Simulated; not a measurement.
# Bi4Cl4Se4, PBEsol: a self-consistent calculation at fixed positions

Program: an electronic-structure code (development build), plane waves with its own PAW datasets. The cell is a known structure type with other elements put in, at an estimated volume, with no exact symmetry. It was generated, and needn't be a real material.

## Input

Lengths are in Å, energies in eV and positions fractional. Keys for the starting density, mixing and convergence are left out.

```yaml
crystal:
  lattice:
    - [7.70009518, 0.10126666, -0.03510207]
    - [0.12980557, 9.89903122, -0.10252846]
    - [-0.01823484, -0.04155151, 4.0534442]
  atoms:
    - { symbol: Bi, position: [0.107582, 0.133708, 0.192722] }
    - { symbol: Bi, position: [0.862664, 0.840616, 0.686191] }
    - { symbol: Bi, position: [0.62669, 0.347124, 0.229118] }
    - { symbol: Bi, position: [0.403213, 0.617177, 0.857546] }
    - { symbol: Cl, position: [0.509701, 0.789798, 0.25355] }
    - { symbol: Cl, position: [0.481477, 0.196439, 0.774015] }
    - { symbol: Cl, position: [0.982716, 0.700562, 0.286951] }
    - { symbol: Cl, position: [0.02744, 0.269946, 0.658837] }
    - { symbol: Se, position: [0.793357, 0.068296, 0.233233] }
    - { symbol: Se, position: [0.258144, 0.967702, 0.710133] }
    - { symbol: Se, position: [0.237952, 0.453147, 0.232613] }
    - { symbol: Se, position: [0.712495, 0.57312, 0.700255] }
kpoints:
  mp_grid: { grid: [3, 2, 5], shift: [0.0, 0.5, 0.5] }
magnetization:
  spin_polarized: false
scf:
  occupations: { method: gaussian, width: 0.1339 }
  lower_state_search: "off"
hamiltonian:
  pseudopotentials: { kind: paw }
  xc: pbesol
basis:
  ecutwfc: 420
```

## Result

- Free energy: -74910.4484 eV per cell, -6242.5374 eV per atom (its zero depends on the PAW datasets)
- Energy extrapolated to zero smearing: -74910.4483 eV per cell
- Valence electrons: 152
- k-points at the start of the run: 15
- Spin: not polarised

Electrons near each atom are the smooth valence density's integral over a sphere (radii in Å: Bi 1.40, Cl 1.28, Se 1.40). The spheres may overlap, only waves up to 11 Å⁻¹ are summed, and the values aren't ionic charges.

| Atom | Electrons |
|---|---|
| Bi 1 | 12.92 |
| Bi 2 | 12.73 |
| Bi 3 | 12.59 |
| Bi 4 | 12.90 |
| Cl 5 | 6.23 |
| Cl 6 | 6.18 |
| Cl 7 | 6.31 |
| Cl 8 | 6.35 |
| Se 9 | 15.05 |
| Se 10 | 14.90 |
| Se 11 | 14.91 |
| Se 12 | 15.07 |

Long-wave Fourier components of the smooth valence density, as the integral over the cell of the density times exp(-iG·r), in electrons:

| h k l | d, Å | Re | Im |
|---|---|---|---|
| 0 1 0 | 9.895 | 0.08 | -1.75 |
| 1 0 0 | 7.698 | -0.40 | 1.85 |
| 1 1 0 | 6.154 | 16.2 | -4.62 |
| 1 -1 0 | 6.000 | 28.0 | 3.77 |
| 0 2 0 | 4.947 | 13.9 | -12.5 |
| 1 2 0 | 4.212 | 3.55 | -13.1 |
| 1 -2 0 | 4.113 | -7.41 | -10.6 |
| 0 0 1 | 4.053 | -0.15 | -3.72 |
| 2 0 0 | 3.849 | -25.1 | -0.35 |
| 0 1 -1 | 3.777 | 22.9 | -6.80 |
| 0 1 1 | 3.724 | -30.1 | -3.56 |
| 2 1 0 | 3.619 | -25.7 | 11.7 |
| 1 0 -1 | 3.599 | -8.57 | 0.95 |
| 1 0 1 | 3.573 | -7.02 | -16.2 |

This state isn't known to be the ground state.
